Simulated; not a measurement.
# BaF6Cr, PBE +U: a self-consistent calculation at fixed positions

Program: an electronic-structure code (development build), plane waves with its own PAW datasets. The cell matches entry 1525278 of the Crystallography Open Database, at 1.002 times its volume per atom.

## Input

Lengths are in Å, energies in eV and positions fractional. Keys for the starting density, mixing and convergence are left out.

```yaml
crystal:
  lattice:
    - [3.666839, 2.117049, 2.380843]
    - [-3.666839, 2.117049, 2.380843]
    - [0.0, -4.234098, 2.380843]
  atoms:
    - { symbol: Ba, position: [0.5, 0.5, 0.5] }
    - { symbol: F, position: [0.26, 0.897, 0.26] }
    - { symbol: F, position: [0.26, 0.26, 0.897] }
    - { symbol: F, position: [0.897, 0.26, 0.26] }
    - { symbol: F, position: [0.74, 0.103, 0.74] }
    - { symbol: F, position: [0.103, 0.74, 0.74] }
    - { symbol: F, position: [0.74, 0.74, 0.103] }
    - { symbol: Cr, position: [0.0, 0.0, 0.0], spin: 3.0 }
kpoints:
  mp_grid: { grid: [4, 4, 4], shift: [0.0, 0.0, 0.0] }
magnetization:
  spin_polarized: true
scf:
  occupations: { method: cold, width: 0.2757 }
hamiltonian:
  pseudopotentials: { kind: paw }
  xc: pbe
  hubbard:
    projectors: all-electron-ortho-atomic
    sites:
      - { species: Cr, l: d, u_eff: 2.04 }
      - { species: F, l: p, u_eff: 0.0 }
    v: [{ species: [Cr, F], l: [d, p], v: 1.28, r_cut: 2.196 }]
basis:
  ecutwfc: 420
```

## Result

- Free energy: -14185.3444 eV per cell, -1773.1681 eV per atom (its zero depends on the PAW datasets)
- Energy extrapolated to zero smearing: -14185.3444 eV per cell
- Valence electrons: 66
- k-points at the start of the run: 36 (the crystal's symmetry wasn't imposed)
- Spin: collinear
- Total spin moment of the cell: about 2.0 μB

Electrons near each atom are the smooth valence density's integral over a sphere (radii in Å: Ba 1.40, F 0.96, Cr 1.40). The spheres may overlap, only waves up to 11 Å⁻¹ are summed, and the values aren't ionic charges. The spin moments are the program's own, from other spheres that don't overlap.

| Atom | Electrons | Spin moment, μB |
|---|---|---|
| Ba 1 | 7.31 | 0.00 |
| F 2 | 6.72 | 0.01 |
| F 3 | 6.72 | 0.01 |
| F 4 | 6.72 | 0.03 |
| F 5 | 6.72 | 0.01 |
| F 6 | 6.72 | 0.03 |
| F 7 | 6.72 | 0.01 |
| Cr 8 | 15.23 | 1.55 |

Long-wave Fourier components of the smooth valence density, as its integral over the cell times exp(-iG·r), in electrons:

| h k l | d, Å | Re | Im |
|---|---|---|---|
| 0 1 0 | 4.746 | 13.8 | 0.00 |
| 1 0 0 | 4.746 | 13.9 | 0.00 |
| 0 0 1 | 4.746 | 13.8 | 0.00 |
| 1 -1 0 | 3.667 | 11.2 | 0.00 |
| 0 1 -1 | 3.667 | 11.2 | 0.00 |
| 1 0 -1 | 3.667 | 11.2 | 0.00 |
| 0 1 1 | 3.113 | 14.2 | 0.00 |
| 1 0 1 | 3.113 | 14.2 | 0.00 |
| 1 1 0 | 3.113 | 14.2 | 0.00 |
| 1 -1 1 | 2.902 | 15.1 | 0.00 |
| 1 -1 -1 | 2.902 | 15.1 | 0.00 |
| 1 1 -1 | 2.902 | 15.1 | 0.00 |
| 1 1 1 | 2.381 | -18.8 | 0.00 |
| 0 2 0 | 2.373 | -6.37 | 0.00 |

This state isn't known to be the ground state.
